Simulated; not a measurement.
# Gd2I4, r2SCAN +U: a self-consistent calculation at fixed positions

Program: an electronic-structure code (development build), plane waves with its own PAW datasets. The cell is a known structure type with other elements put in, at an estimated volume. It was generated, and needn't be a real material.

## Input

Lengths are in Å, energies in eV and positions fractional. Keys for the starting density, mixing and convergence are left out.

```yaml
crystal:
  lattice:
    - [3.65833656, 3.65833656, 7.31667311]
    - [-3.65833656, 3.65833656, 0.0]
    - [3.65833656, 3.65833656, 0.0]
  atoms:
    - { symbol: Gd, position: [0.0, 0.0, 0.0] }
    - { symbol: Gd, position: [0.5, 0.5, 0.0] }
    - { symbol: I, position: [0.25, 0.0, 0.25] }
    - { symbol: I, position: [0.75, 0.5, 0.25] }
    - { symbol: I, position: [0.25, 0.5, 0.75] }
    - { symbol: I, position: [0.75, 0.0, 0.75] }
kpoints:
  mp_grid: { grid: [3, 4, 4], shift: [0.0, 0.0, 0.0] }
magnetization:
  spin_polarized: true
scf:
  occupations: { method: methfessel_paxton, width: 0.0243 }
hamiltonian:
  pseudopotentials: { kind: paw }
  xc: r2scan
  hubbard: { projectors: atomic, sites: [{ species: Gd, l: f, u_eff: 5.14 }] }
basis:
  ecutwfc: 500
```

## Result

- Free energy: -48811.0413 eV per cell, -8135.1735 eV per atom (its zero depends on the PAW datasets)
- Energy extrapolated to zero smearing: -48811.0413 eV per cell
- Valence electrons: 104
- k-points at the start of the run: 21
- Spin: collinear
- Total spin moment of the cell: about 16.0 μB

Electrons near each atom are the smooth valence density's integral over a sphere (radii in Å: Gd 1.40, I 1.40). The spheres may overlap, only waves up to 11 Å⁻¹ are summed, and the values aren't ionic charges. The spin moments are the program's own, from other spheres that don't overlap.

| Atom | Electrons | Spin moment, μB |
|---|---|---|
| Gd 1 | 15.71 | 7.53 |
| Gd 2 | 15.71 | 7.53 |
| I 3 | 15.22 | -0.03 |
| I 4 | 15.22 | -0.03 |
| I 5 | 15.22 | -0.03 |
| I 6 | 15.22 | -0.03 |

Long-wave Fourier components of the smooth valence density, as the integral over the cell of the density times exp(-iG·r), in electrons:

| h k l | d, Å | Re | Im |
|---|---|---|---|
| 2 0 1 | 4.224 | 26.2 | 0.00 |
| 0 0 1 | 4.224 | 26.2 | 0.00 |
| 1 1 0 | 4.224 | 26.2 | 0.00 |
| 1 -1 0 | 4.224 | 26.2 | 0.00 |
| 1 1 1 | 3.658 | -23.0 | 0.00 |
| 1 -1 1 | 3.658 | -23.0 | 0.00 |
| 2 0 0 | 3.658 | -23.2 | 0.00 |
| 2 0 2 | 2.587 | 53.4 | 0.00 |
| 0 2 0 | 2.587 | 53.4 | 0.00 |
| 1 1 -1 | 2.587 | 53.2 | 0.00 |
| 1 -1 -1 | 2.587 | 53.2 | 0.00 |
| 3 1 1 | 2.587 | 53.1 | 0.00 |
| 3 -1 1 | 2.587 | 53.1 | 0.00 |
| 3 1 2 | 2.206 | 14.9 | 0.00 |

A later search on this cell and these settings reached a state 1.1 meV per atom lower, so the state above isn't the ground state.
